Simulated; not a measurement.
# S8Yb4Cd2, PBEsol: a self-consistent calculation at fixed positions

Program: an electronic-structure code (development build), plane waves with its own PAW datasets. The cell matches entry 1537162 of the Crystallography Open Database, at 0.977 times its volume per atom.

## Input

Lengths are in Å, energies in eV and positions fractional. Keys for the starting density, mixing and convergence are left out.

```yaml
crystal:
  lattice:
    - [0.0, 5.492415, 5.492415]
    - [5.492415, 0.0, 5.492415]
    - [5.492415, 5.492415, 0.0]
  atoms:
    - { symbol: S, position: [0.377, 0.377, 0.377] }
    - { symbol: S, position: [0.381, 0.873, 0.873] }
    - { symbol: S, position: [0.377, 0.377, 0.869] }
    - { symbol: S, position: [0.873, 0.381, 0.873] }
    - { symbol: S, position: [0.869, 0.377, 0.377] }
    - { symbol: S, position: [0.873, 0.873, 0.873] }
    - { symbol: S, position: [0.377, 0.869, 0.377] }
    - { symbol: S, position: [0.873, 0.873, 0.381] }
    - { symbol: Yb, position: [0.625, 0.625, 0.625] }
    - { symbol: Yb, position: [0.125, 0.625, 0.625] }
    - { symbol: Yb, position: [0.625, 0.625, 0.125] }
    - { symbol: Yb, position: [0.625, 0.125, 0.625] }
    - { symbol: Cd, position: [0.0, 0.0, 0.0] }
    - { symbol: Cd, position: [0.25, 0.25, 0.25] }
kpoints:
  mp_grid: { grid: [3, 3, 3], shift: [0.0, 0.0, 0.0] }
magnetization:
  spin_polarized: false
scf:
  occupations: { method: fermi_dirac }
  lower_state_search: "off"
hamiltonian:
  pseudopotentials: { kind: paw }
  xc: pbesol
basis:
  ecutwfc: 420
```

## Result

- Free energy: -78172.6331 eV per cell, -5583.7595 eV per atom (its zero depends on the PAW datasets)
- Energy extrapolated to zero smearing: -78172.2723 eV per cell
- Valence electrons: 184
- k-points at the start of the run: 4
- Spin: not polarised

Electrons near each atom are the smooth valence density's integral over a sphere (radii in Å: S 1.32, Yb 1.40, Cd 1.40). The spheres may overlap, only waves up to 11 Å⁻¹ are summed, and the values aren't ionic charges.

| Atom | Electrons |
|---|---|
| S 1 | 5.38 |
| S 2 | 5.38 |
| S 3 | 5.38 |
| S 4 | 5.38 |
| S 5 | 5.38 |
| S 6 | 5.38 |
| S 7 | 5.38 |
| S 8 | 5.38 |
| Yb 9 | 22.03 |
| Yb 10 | 22.03 |
| Yb 11 | 22.03 |
| Yb 12 | 22.03 |
| Cd 13 | 18.94 |
| Cd 14 | 18.94 |

Long-wave Fourier components of the smooth valence density, as its integral over the cell times exp(-iG·r), in electrons:

| h k l | d, Å | Re | Im |
|---|---|---|---|
| 0 0 1 | 6.342 | -13.0 | 13.0 |
| 0 1 0 | 6.342 | -13.0 | 13.0 |
| 1 0 0 | 6.342 | -13.0 | 13.0 |
| 1 1 1 | 6.342 | -13.0 | -13.0 |
| 0 1 -1 | 3.884 | 30.8 | 0.00 |
| 1 0 -1 | 3.884 | 30.8 | 0.00 |
| 1 1 2 | 3.884 | 30.8 | 0.00 |
| 1 -1 0 | 3.884 | 30.8 | 0.00 |
| 1 2 1 | 3.884 | 30.8 | 0.00 |
| 2 1 1 | 3.884 | 30.8 | 0.00 |
| 0 1 2 | 3.312 | 38.6 | 38.6 |
| 0 2 1 | 3.312 | 38.6 | 38.6 |
| 1 0 2 | 3.312 | 38.6 | 38.6 |
| 1 1 -1 | 3.312 | 38.6 | -38.6 |

This state isn't known to be the ground state.
